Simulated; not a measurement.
# O6HfNa2H6, PBE: a self-consistent calculation at fixed positions

Program: an electronic-structure code (development build), plane waves with its own PAW datasets. The cell matches entry 1522053 of the Crystallography Open Database, at 0.989 times its volume per atom.

## Input

Lengths are in Å, energies in eV and positions fractional. Keys for the starting density, mixing and convergence are left out.

```yaml
crystal:
  lattice:
    - [2.989821, 1.726174, 4.718148]
    - [-2.989821, 1.726174, 4.718148]
    - [0.0, -3.452349, 4.718148]
  atoms:
    - { symbol: O, position: [0.587, 0.866, 0.29] }
    - { symbol: O, position: [0.29, 0.587, 0.866] }
    - { symbol: O, position: [0.866, 0.29, 0.587] }
    - { symbol: O, position: [0.413, 0.134, 0.71] }
    - { symbol: O, position: [0.71, 0.413, 0.134] }
    - { symbol: O, position: [0.134, 0.71, 0.413] }
    - { symbol: Hf, position: [0.5, 0.5, 0.5] }
    - { symbol: Na, position: [0.8323, 0.8324, 0.8323] }
    - { symbol: Na, position: [0.1677, 0.1676, 0.1677] }
    - { symbol: H, position: [0.64, 0.94, 0.37] }
    - { symbol: H, position: [0.37, 0.64, 0.94] }
    - { symbol: H, position: [0.94, 0.37, 0.64] }
    - { symbol: H, position: [0.36, 0.06, 0.63] }
    - { symbol: H, position: [0.63, 0.36, 0.06] }
    - { symbol: H, position: [0.06, 0.63, 0.36] }
kpoints:
  mp_grid: { grid: [4, 4, 4], shift: [0.0, 0.0, 0.0] }
magnetization:
  spin_polarized: false
scf:
  occupations: { method: fermi_dirac }
  lower_state_search: "off"
hamiltonian:
  pseudopotentials: { kind: paw }
  xc: pbe
basis:
  ecutwfc: 420
```

## Result

- Free energy: -22203.6442 eV per cell, -1480.2429 eV per atom (its zero depends on the PAW datasets)
- Energy extrapolated to zero smearing: -22203.6442 eV per cell
- Valence electrons: 86
- k-points at the start of the run: 36
- Spin: not polarised

Electrons near each atom are the smooth valence density's integral over a sphere (radii in Å: O 0.95, Hf 1.40, Na 1.40, H 0.66). The spheres may overlap, only waves up to 11 Å⁻¹ are summed, and the values aren't ionic charges.

| Atom | Electrons |
|---|---|
| O 1 | 5.88 |
| O 2 | 5.88 |
| O 3 | 5.88 |
| O 4 | 5.88 |
| O 5 | 5.88 |
| O 6 | 5.88 |
| Hf 7 | 24.44 |
| Na 8 | 8.38 |
| Na 9 | 8.38 |
| H 10 | 1.02 |
| H 11 | 1.02 |
| H 12 | 1.02 |
| H 13 | 1.02 |
| H 14 | 1.02 |
| H 15 | 1.02 |

Long-wave Fourier components of the smooth valence density, as its integral over the cell times exp(-iG·r), in electrons:

| h k l | d, Å | Re | Im |
|---|---|---|---|
| 0 0 1 | 4.863 | -19.3 | 0.00 |
| 0 1 0 | 4.863 | -19.2 | 0.00 |
| 1 0 0 | 4.863 | -19.3 | 0.00 |
| 1 1 1 | 4.718 | -34.2 | 0.00 |
| 1 1 0 | 4.179 | 15.9 | 0.00 |
| 0 1 1 | 4.179 | 15.9 | 0.00 |
| 1 0 1 | 4.179 | 15.9 | 0.00 |
| 0 1 -1 | 2.990 | 16.9 | 0.00 |
| 1 0 -1 | 2.990 | 16.9 | 0.00 |
| 1 -1 0 | 2.990 | 16.9 | 0.00 |
| 1 1 2 | 2.922 | 7.69 | 0.00 |
| 1 2 1 | 2.922 | 7.68 | 0.00 |
| 2 1 1 | 2.922 | 7.69 | 0.00 |
| 1 1 -1 | 2.547 | -3.83 | 0.00 |

This state isn't known to be the ground state.
